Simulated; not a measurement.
# H2Mn2S4, PBE +U: a self-consistent calculation at fixed positions

Program: an electronic-structure code (development build), plane waves with its own PAW datasets. The cell is a known structure type with other elements put in, at an estimated volume. It was generated, and needn't be a real material.

## Input

Lengths are in Å, energies in eV and positions fractional. Keys for the starting density, mixing and convergence are left out.

```yaml
crystal:
  lattice:
    - [3.7485946, 0.0, 0.0]
    - [1.8742973, -7.66256881, 0.0]
    - [0.0, 0.0, -4.74086928]
  atoms:
    - { symbol: H, position: [0.0, 0.0, 0.0] }
    - { symbol: H, position: [0.0, 0.0, 0.5] }
    - { symbol: Mn, position: [0.325, 0.35, 0.75], spin: 4.5 }
    - { symbol: Mn, position: [0.675, 0.65, 0.25], spin: -4.5 }
    - { symbol: S, position: [0.706, 0.588, 0.75] }
    - { symbol: S, position: [0.294, 0.412, 0.25] }
    - { symbol: S, position: [0.925, 0.15, 0.75] }
    - { symbol: S, position: [0.075, 0.85, 0.25] }
kpoints:
  mp_grid: { grid: [5, 3, 4], shift: [0.5, 0.0, 0.0] }
magnetization:
  spin_polarized: true
scf:
  occupations: { method: fermi_dirac, width: 0.1462 }
hamiltonian:
  pseudopotentials: { kind: paw }
  xc: pbe
  hubbard:
    projectors: all-electron-ortho-atomic
    sites: [{ species: Mn, l: d, u_eff: 5.31 }]
basis:
  ecutwfc: 420
```

## Result

- Free energy: -11436.5713 eV per cell, -1429.5714 eV per atom (its zero depends on the PAW datasets)
- Energy extrapolated to zero smearing: -11436.4774 eV per cell
- Valence electrons: 56
- k-points at the start of the run: 24
- Spin: collinear
- Total spin moment of the cell: about -8.0 μB

Electrons near each atom are the smooth valence density's integral over a sphere (radii in Å: H 0.66, Mn 1.40, S 1.32). The spheres may overlap, only waves up to 11 Å⁻¹ are summed, and the values aren't ionic charges. The spin moments are the program's own, from other spheres that don't overlap.

| Atom | Electrons | Spin moment, μB |
|---|---|---|
| H 1 | 0.62 | -0.01 |
| H 2 | 0.62 | -0.01 |
| Mn 3 | 14.17 | -4.16 |
| Mn 4 | 14.17 | -4.16 |
| S 5 | 5.33 | 0.30 |
| S 6 | 5.33 | 0.30 |
| S 7 | 5.47 | 0.05 |
| S 8 | 5.47 | 0.05 |

Long-wave Fourier components of the smooth valence density, as its integral over the cell times exp(-iG·r), in electrons:

| h k l | d, Å | Re | Im |
|---|---|---|---|
| 0 1 0 | 7.663 | -17.4 | 0.00 |
| 0 1 1 | 4.032 | 21.3 | 0.00 |
| 0 1 -1 | 4.032 | -21.3 | 0.00 |
| 0 2 0 | 3.831 | -4.79 | 0.00 |
| 1 0 0 | 3.641 | -4.69 | 0.00 |
| 1 1 0 | 3.641 | -4.69 | 0.00 |
| 1 2 0 | 3.022 | 26.3 | 0.00 |
| 1 -1 0 | 3.022 | 26.3 | 0.00 |
| 0 2 1 | 2.980 | -9.88 | 0.00 |
| 0 2 -1 | 2.980 | 9.88 | 0.00 |
| 1 0 1 | 2.888 | 10.9 | 0.00 |
| 1 0 -1 | 2.888 | -10.9 | 0.00 |
| 1 1 1 | 2.888 | -10.9 | 0.00 |
| 1 1 -1 | 2.888 | 10.9 | 0.00 |

This state isn't known to be the ground state.
